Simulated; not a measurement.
# N2Sr2Br2, r2SCAN: a self-consistent calculation at fixed positions

Program: an electronic-structure code (development build), plane waves with its own PAW datasets. The cell is a known structure type with other elements put in, then strained and with its atoms displaced. It was generated, and needn't be a real material.

## Input

Lengths are in Å, energies in eV and positions fractional. Keys for the starting density, mixing and convergence are left out.

```yaml
crystal:
  lattice:
    - [4.170309, -0.010155, -0.00349]
    - [-0.010155, 4.168194, 0.023825]
    - [-0.007035, 0.048025, 8.38585]
  atoms:
    - { symbol: "N", position: [0.942486, 0.040513, 0.011376] }
    - { symbol: "N", position: [0.424975, 0.501859, 0.000432] }
    - { symbol: Sr, position: [0.008826, 0.531013, 0.180379] }
    - { symbol: Sr, position: [0.511816, 0.991217, 0.839522] }
    - { symbol: Br, position: [0.02467, 0.54423, 0.652951] }
    - { symbol: Br, position: [0.562076, 0.993069, 0.331515] }
kpoints:
  mp_grid: { grid: [4, 4, 2], shift: [0.5, 0.0, 0.0] }
magnetization:
  spin_polarized: false
scf:
  occupations: { method: fermi_dirac }
  lower_state_search: "off"
hamiltonian:
  pseudopotentials: { kind: paw }
  xc: r2scan
basis:
  ecutwfc: 500
```

## Result

- Free energy: -13467.1773 eV per cell, -2244.5296 eV per atom (its zero depends on the PAW datasets)
- Energy extrapolated to zero smearing: -13467.0577 eV per cell
- Valence electrons: 44
- k-points at the start of the run: 16
- Spin: not polarised

Electrons near each atom are the smooth valence density's integral over a sphere (radii in Å: N 1.02, Sr 1.40, Br 1.40). The spheres may overlap, only waves up to 11 Å⁻¹ are summed, and the values aren't ionic charges.

| Atom | Electrons |
|---|---|
| N 1 | 4.44 |
| N 2 | 4.45 |
| Sr 3 | 8.15 |
| Sr 4 | 8.14 |
| Br 5 | 6.05 |
| Br 6 | 6.07 |

Long-wave Fourier components of the smooth valence density, as its integral over the cell times exp(-iG·r), in electrons:

| h k l | d, Å | Re | Im |
|---|---|---|---|
| 0 0 1 | 8.385 | 11.3 | -1.19 |
| 0 0 2 | 4.193 | -2.46 | -0.17 |
| 1 0 0 | 4.170 | 0.51 | 0.71 |
| 0 1 0 | 4.168 | 0.11 | 2.02 |
| 0 1 1 | 3.749 | 0.70 | 2.07 |
| 1 0 -1 | 3.736 | -2.20 | 3.19 |
| 1 0 1 | 3.732 | 0.36 | -4.61 |
| 0 1 -1 | 3.715 | 0.86 | -4.11 |
| 0 1 2 | 2.973 | 1.19 | 10.3 |
| 1 0 -2 | 2.959 | 1.30 | 12.2 |
| 1 -1 0 | 2.955 | -8.66 | 4.24 |
| 1 0 2 | 2.954 | -2.21 | -13.7 |
| 1 1 0 | 2.941 | -7.70 | 5.13 |
| 0 1 -2 | 2.939 | -0.69 | -13.8 |

This state isn't known to be the ground state.
